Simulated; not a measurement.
# BAlPr3, PBE: a self-consistent calculation at fixed positions

Program: an electronic-structure code (development build), plane waves with its own PAW datasets. The cell is a known structure type with other elements put in, at an estimated volume. It was generated, and needn't be a real material.

## Input

Lengths are in Å, energies in eV and positions fractional. Keys for the starting density, mixing and convergence are left out.

```yaml
crystal:
  lattice:
    - [4.872684, 0.0, 0.0]
    - [0.0, 4.872684, 0.0]
    - [0.0, 0.0, 4.872684]
  atoms:
    - { symbol: B, position: [0.5, 0.5, 0.5] }
    - { symbol: Al, position: [0.0, 0.0, 0.0] }
    - { symbol: Pr, position: [0.0, 0.5, 0.5] }
    - { symbol: Pr, position: [0.5, 0.0, 0.5] }
    - { symbol: Pr, position: [0.5, 0.5, 0.0] }
kpoints:
  mp_grid: { grid: [4, 4, 4], shift: [0.0, 0.0, 0.0] }
magnetization:
  spin_polarized: false
scf:
  occupations: { method: fermi_dirac }
  lower_state_search: "off"
hamiltonian:
  pseudopotentials: { kind: paw }
  xc: pbe
basis:
  ecutwfc: 420
```

## Result

- Free energy: -21496.2674 eV per cell, -4299.2535 eV per atom (its zero depends on the PAW datasets)
- Energy extrapolated to zero smearing: -21495.8577 eV per cell
- Valence electrons: 45
- k-points at the start of the run: 10
- Spin: not polarised

Electrons near each atom are the smooth valence density's integral over a sphere (radii in Å: B 1.15, Al 1.40, Pr 1.40). The spheres may overlap, only waves up to 11 Å⁻¹ are summed, and the values aren't ionic charges.

| Atom | Electrons |
|---|---|
| B 1 | 3.08 |
| Al 2 | 1.89 |
| Pr 3 | 10.61 |
| Pr 4 | 10.61 |
| Pr 5 | 10.61 |

Long-wave Fourier components of the smooth valence density, as its integral over the cell times exp(-iG·r), in electrons:

| h k l | d, Å | Re | Im |
|---|---|---|---|
| 0 0 1 | 4.873 | -9.85 | 0.00 |
| 0 1 0 | 4.873 | -9.85 | 0.00 |
| 1 0 0 | 4.873 | -9.85 | 0.00 |
| 0 1 1 | 3.446 | -3.96 | 0.00 |
| 0 1 -1 | 3.446 | -3.96 | 0.00 |
| 1 0 1 | 3.446 | -3.96 | 0.00 |
| 1 0 -1 | 3.446 | -3.96 | 0.00 |
| 1 1 0 | 3.446 | -3.96 | 0.00 |
| 1 -1 0 | 3.446 | -3.96 | 0.00 |
| 1 1 1 | 2.813 | 14.1 | 0.00 |
| 1 1 -1 | 2.813 | 14.1 | 0.00 |
| 1 -1 1 | 2.813 | 14.1 | 0.00 |
| 1 -1 -1 | 2.813 | 14.1 | 0.00 |
| 0 0 2 | 2.436 | 12.7 | 0.00 |

This state isn't known to be the ground state.
